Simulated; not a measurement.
# Sr2O3Ru, revPBE with spin-orbit coupling: a self-consistent calculation at fixed positions

Program: an electronic-structure code (development build), plane waves with its own PAW datasets. The cell is a known structure type with other elements put in, at an estimated volume. It was generated, and needn't be a real material.

## Input

Lengths are in Å, energies in eV and positions fractional. Keys for the starting density, mixing and convergence are left out.

```yaml
crystal:
  lattice:
    - [2.461852, 2.522275, 0.0]
    - [2.461852, -2.522275, 0.0]
    - [1.558018, 0.0, -11.016145]
  atoms:
    - { symbol: Sr, position: [0.433, 0.433, 0.728] }
    - { symbol: Sr, position: [0.567, 0.567, 0.272] }
    - { symbol: O, position: [0.0, 0.0, 0.657] }
    - { symbol: O, position: [0.0, 0.0, 0.343] }
    - { symbol: Ru, position: [0.0, 0.0, 0.5], spin: 2, spin_axis: [0.14004, 0.0, -0.99015] }
    - { symbol: O, position: [0.5, 0.5, 0.5] }
kpoints:
  mp_grid: { grid: [5, 5, 2], shift: [0.0, 0.0, 0.5] }
magnetization:
  noncollinear: true
  spin_orbit: true
scf:
  occupations: { method: fermi_dirac }
hamiltonian:
  pseudopotentials: { kind: paw_fr }
  xc: revpbe
basis:
  ecutwfc: 420
```

## Result

- Free energy: -14690.6789 eV per cell, -2448.4465 eV per atom (its zero depends on the PAW datasets)
- Energy extrapolated to zero smearing: -14690.6447 eV per cell
- Valence electrons: 54
- k-points at the start of the run: 15
- Spin: spinor wavefunctions
- Total spin moment of the cell: about (1.8, 0.0, -1.9) μB

Electrons near each atom are the smooth valence density's integral over a sphere (radii in Å: Sr 1.40, O 0.95, Ru 1.40). The spheres may overlap, only waves up to 11 Å⁻¹ are summed, and the values aren't ionic charges. The spin moments are the program's own, under a smooth weight round each atom that overlaps its neighbours', so an atom can show some of a neighbour's spin and they needn't add up to the total.

| Atom | Electrons | Spin moment (x, y, z), μB |
|---|---|---|
| Sr 1 | 8.10 | 0.02, 0.00, -0.02 |
| Sr 2 | 8.10 | 0.02, 0.00, -0.02 |
| O 3 | 5.84 | 0.27, 0.00, -0.29 |
| O 4 | 5.84 | 0.27, 0.00, -0.29 |
| Ru 5 | 15.91 | 1.14, 0.00, -1.20 |
| O 6 | 5.52 | 0.09, 0.00, -0.10 |

Long-wave Fourier components of the smooth valence density, as its integral over the cell times exp(-iG·r), in electrons:

| h k l | d, Å | Re | Im |
|---|---|---|---|
| 0 0 1 | 11.016 | -30.3 | 0.00 |
| 0 0 2 | 5.508 | 0.50 | 0.00 |
| 0 0 3 | 3.672 | -1.37 | 0.00 |
| 0 1 0 | 3.506 | 5.77 | 0.00 |
| 1 0 0 | 3.506 | 5.77 | 0.00 |
| 0 1 1 | 3.442 | -5.42 | 0.00 |
| 1 0 1 | 3.442 | -5.42 | 0.00 |
| 0 1 -1 | 3.247 | -13.5 | 0.00 |
| 1 0 -1 | 3.247 | -13.5 | 0.00 |
| 0 1 2 | 3.102 | 8.94 | 0.00 |
| 1 0 2 | 3.102 | 8.94 | 0.00 |
| 0 1 -2 | 2.831 | 9.90 | 0.00 |
| 1 0 -2 | 2.831 | 9.90 | 0.00 |
| 0 0 4 | 2.754 | 14.6 | 0.00 |

This state isn't known to be the ground state.
